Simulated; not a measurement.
# Si2Y2, a composed functional: a self-consistent calculation at fixed positions

Program: an electronic-structure code (development build), plane waves with its own PAW datasets. The cell is a crystal's, with a point defect. It was generated, and needn't be a real material.

## Input

Lengths are in Å, energies in eV and positions fractional. Keys for the starting density, mixing and convergence are left out.

```yaml
crystal:
  lattice:
    - [0.05674, -0.08693, 4.00872]
    - [4.384257, -2.996745, 2.126732]
    - [4.266131, 2.904229, -2.005364]
  atoms:
    - { symbol: Si, position: [0.796616, 0.691264, 0.291929] }
    - { symbol: Si, position: [0.230907, 0.275008, 0.708768] }
    - { symbol: "Y", position: [0.517507, 0.721723, 0.707429] }
    - { symbol: "Y", position: [0.517807, 0.261801, 0.311385] }
kpoints:
  mp_grid: { grid: [6, 4, 4], shift: [0.5, 0.5, 0.0] }
magnetization:
  spin_polarized: false
scf:
  occupations: { method: fermi_dirac, width: 0.1249 }
  lower_state_search: "off"
hamiltonian:
  pseudopotentials: { kind: paw }
  xc: { exchange: { slater: 0.28, rpbe: 0.72 }, correlation: pbe }
basis:
  ecutwfc: 420
```

## Result

- Free energy: -8879.4276 eV per cell, -2219.8569 eV per atom (its zero depends on the PAW datasets)
- Energy extrapolated to zero smearing: -8879.3508 eV per cell
- Valence electrons: 30
- k-points at the start of the run: 48
- Spin: not polarised

Electrons near each atom are the smooth valence density's integral over a sphere (radii in Å: Si 1.40, Y 1.40). The spheres may overlap, only waves up to 11 Å⁻¹ are summed, and the values aren't ionic charges.

| Atom | Electrons |
|---|---|
| Si 1 | 3.32 |
| Si 2 | 3.34 |
| Y 3 | 8.89 |
| Y 4 | 8.90 |

Long-wave Fourier components of the smooth valence density, as its integral over the cell times exp(-iG·r), in electrons:

| h k l | d, Å | Re | Im |
|---|---|---|---|
| 0 1 0 | 4.868 | -3.32 | -0.25 |
| 0 0 1 | 4.777 | -6.33 | 0.30 |
| 0 1 1 | 4.323 | -8.61 | 0.59 |
| 1 1 0 | 3.673 | -1.87 | -0.17 |
| 1 0 -1 | 3.596 | 0.79 | 0.07 |
| 1 1 -1 | 3.365 | -10.7 | 0.02 |
| 1 0 0 | 3.234 | -10.7 | 1.21 |
| 0 1 -1 | 2.905 | 8.01 | 0.90 |
| 1 2 0 | 2.701 | 9.44 | 0.00 |
| 1 0 -2 | 2.611 | 7.49 | 0.02 |
| 1 1 1 | 2.603 | 8.25 | -0.93 |
| 0 2 1 | 2.603 | 4.59 | 0.15 |
| 1 -1 -1 | 2.576 | 8.03 | -0.87 |
| 0 1 2 | 2.561 | 5.80 | -0.43 |

This state isn't known to be the ground state.
